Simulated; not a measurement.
# La4CuLiO8, LDA: a self-consistent calculation at fixed positions

Program: an electronic-structure code (development build), plane waves with its own PAW datasets. The cell is strained, with displaced atoms. It was generated, and needn't be a real material.

## Input

Lengths are in Å, energies in eV and positions fractional. Keys for the starting density, mixing and convergence are left out.

```yaml
crystal:
  lattice:
    - [-5.178868, -0.004205, -0.067775]
    - [-0.004204, -5.123695, -0.104772]
    - [0.08698, 2.693076, 6.44663]
  atoms:
    - { symbol: La, position: [0.993416, 0.352935, 0.723576] }
    - { symbol: La, position: [0.999226, 0.634494, 0.274827] }
    - { symbol: La, position: [0.495369, 0.866262, 0.735892] }
    - { symbol: La, position: [0.515609, 0.129922, 0.269] }
    - { symbol: Cu, position: [0.995777, 0.993601, 0.998664] }
    - { symbol: Li, position: [0.499457, 0.497098, 0.989693] }
    - { symbol: O, position: [0.76201, 0.762771, 0.001287] }
    - { symbol: O, position: [0.25341, 0.240481, 0.003987] }
    - { symbol: O, position: [0.760957, 0.231896, 0.999434] }
    - { symbol: O, position: [0.243417, 0.757703, 0.996987] }
    - { symbol: O, position: [0.000224, 0.18246, 0.364202] }
    - { symbol: O, position: [0.009766, 0.822669, 0.637155] }
    - { symbol: O, position: [0.502091, 0.682328, 0.370356] }
    - { symbol: O, position: [0.495076, 0.314203, 0.637132] }
kpoints:
  mp_grid: { grid: [4, 4, 3], shift: [0.5, 0.5, 0.5] }
magnetization:
  spin_polarized: false
scf:
  occupations: { method: gaussian, width: 0.0325 }
  lower_state_search: "off"
hamiltonian:
  pseudopotentials: { kind: paw }
  xc: lda
basis:
  ecutwfc: 420
```

## Result

- Free energy: -35523.5205 eV per cell, -2537.3943 eV per atom (its zero depends on the PAW datasets)
- Energy extrapolated to zero smearing: -35523.5205 eV per cell
- Valence electrons: 114
- k-points at the start of the run: 24
- Spin: not polarised

Electrons near each atom are the smooth valence density's integral over a sphere (radii in Å: La 1.40, Cu 1.40, Li 1.40, O 0.95). The spheres may overlap, only waves up to 11 Å⁻¹ are summed, and the values aren't ionic charges.

| Atom | Electrons |
|---|---|
| La 1 | 8.33 |
| La 2 | 8.32 |
| La 3 | 8.38 |
| La 4 | 8.35 |
| Cu 5 | 21.04 |
| Li 6 | 4.36 |
| O 7 | 5.82 |
| O 8 | 5.73 |
| O 9 | 5.80 |
| O 10 | 5.76 |
| O 11 | 5.65 |
| O 12 | 5.65 |
| O 13 | 5.62 |
| O 14 | 5.63 |

Long-wave Fourier components of the smooth valence density, as the integral over the cell of the density times exp(-iG·r), in electrons:

| h k l | d, Å | Re | Im |
|---|---|---|---|
| 0 0 1 | 6.389 | 23.3 | 0.49 |
| 1 0 0 | 5.178 | 15.5 | 0.80 |
| 0 1 -1 | 4.822 | 16.1 | 0.38 |
| 0 1 0 | 4.687 | 16.8 | 0.29 |
| 1 0 -1 | 4.075 | 13.2 | 0.77 |
| 1 0 1 | 3.972 | 15.0 | 0.35 |
| 1 1 -1 | 3.547 | 11.1 | 0.97 |
| 1 -1 1 | 3.510 | 12.6 | 0.11 |
| 1 -1 0 | 3.490 | 11.5 | 0.24 |
| 1 1 0 | 3.459 | 12.9 | 1.43 |
| 0 1 -2 | 3.342 | 15.0 | 1.12 |
| 0 1 1 | 3.210 | 14.5 | 1.01 |
| 0 0 2 | 3.194 | 15.8 | 0.65 |
| 1 1 -2 | 2.836 | 11.0 | 0.83 |

This state isn't known to be the ground state.
